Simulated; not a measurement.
# Sn2O7FCd2Li4, r2SCAN: a self-consistent calculation at fixed positions

Program: an electronic-structure code (development build), plane waves with its own PAW datasets. The cell is a crystal's, with a point defect. It was generated, and needn't be a real material.

## Input

Lengths are in Å, energies in eV and positions fractional. Keys for the starting density, mixing and convergence are left out.

```yaml
crystal:
  lattice:
    - [6.765555, 0.08574, 0.116782]
    - [0.070632, 5.610632, 0.043795]
    - [0.090225, 0.041073, 5.116008]
  atoms:
    - { symbol: Sn, position: [0.504161, 0.180115, 0.001024] }
    - { symbol: Sn, position: [0.96964, 0.83894, 0.494849] }
    - { symbol: O, position: [0.493433, 0.261183, 0.334559] }
    - { symbol: O, position: [0.983044, 0.836562, 0.881471] }
    - { symbol: F, position: [0.263384, 0.34325, 0.936965] }
    - { symbol: O, position: [0.217802, 0.689541, 0.405153] }
    - { symbol: O, position: [0.701394, 0.337048, 0.892934] }
    - { symbol: O, position: [0.772555, 0.601599, 0.379868] }
    - { symbol: Cd, position: [0.009781, 0.134153, 0.984827] }
    - { symbol: Cd, position: [0.505001, 0.823328, 0.497523] }
    - { symbol: Li, position: [0.295277, 0.375805, 0.503468] }
    - { symbol: Li, position: [0.271332, 0.694742, 0.965348] }
    - { symbol: Li, position: [0.717242, 0.359552, 0.525736] }
    - { symbol: Li, position: [0.798826, 0.659962, 0.012556] }
    - { symbol: O, position: [0.97843, 0.212061, 0.419967] }
    - { symbol: O, position: [0.481103, 0.819896, 0.929174] }
kpoints:
  mp_grid: { grid: [3, 3, 4], shift: [0.0, 0.5, 0.5] }
magnetization:
  spin_polarized: false
scf:
  occupations: { method: methfessel_paxton, width: 0.1114 }
  lower_state_search: "off"
hamiltonian:
  pseudopotentials: { kind: paw }
  xc: r2scan
basis:
  ecutwfc: 500
```

## Result

- Free energy: -34224.4749 eV per cell, -2139.0297 eV per atom (its zero depends on the PAW datasets)
- Energy extrapolated to zero smearing: -34224.4755 eV per cell
- Valence electrons: 129
- k-points at the start of the run: 18
- Spin: not polarised

Electrons near each atom are the smooth valence density's integral over a sphere (radii in Å: Sn 1.40, O 0.95, F 0.96, Cd 1.40, Li 1.40). The spheres may overlap, only waves up to 11 Å⁻¹ are summed, and the values aren't ionic charges.

| Atom | Electrons |
|---|---|
| Sn 1 | 13.92 |
| Sn 2 | 12.79 |
| O 3 | 5.88 |
| O 4 | 5.93 |
| F 5 | 6.85 |
| O 6 | 5.76 |
| O 7 | 5.93 |
| O 8 | 5.73 |
| Cd 9 | 19.33 |
| Cd 10 | 18.75 |
| Li 11 | 3.97 |
| Li 12 | 4.25 |
| Li 13 | 5.01 |
| Li 14 | 3.98 |
| O 15 | 5.58 |
| O 16 | 5.70 |

Long-wave Fourier components of the smooth valence density, as its integral over the cell times exp(-iG·r), in electrons:

| h k l | d, Å | Re | Im |
|---|---|---|---|
| 1 0 0 | 6.761 | -1.44 | 1.53 |
| 0 1 0 | 5.609 | 17.9 | -0.12 |
| 0 0 1 | 5.113 | 2.77 | -0.78 |
| 1 1 0 | 4.370 | 6.69 | -5.42 |
| 1 -1 0 | 4.265 | 7.73 | 3.48 |
| 1 0 1 | 4.148 | 7.63 | -2.71 |
| 1 0 -1 | 4.012 | 6.93 | -7.34 |
| 0 1 1 | 3.808 | 4.89 | -30.8 |
| 0 1 -1 | 3.750 | 6.63 | -38.3 |
| 2 0 0 | 3.380 | 38.8 | 3.54 |
| 1 1 1 | 3.380 | 6.11 | 6.36 |
| 1 -1 1 | 3.292 | 5.47 | -1.89 |
| 1 1 -1 | 3.268 | 4.59 | 0.75 |
| 1 -1 -1 | 3.259 | 12.0 | -4.61 |

This state isn't known to be the ground state.
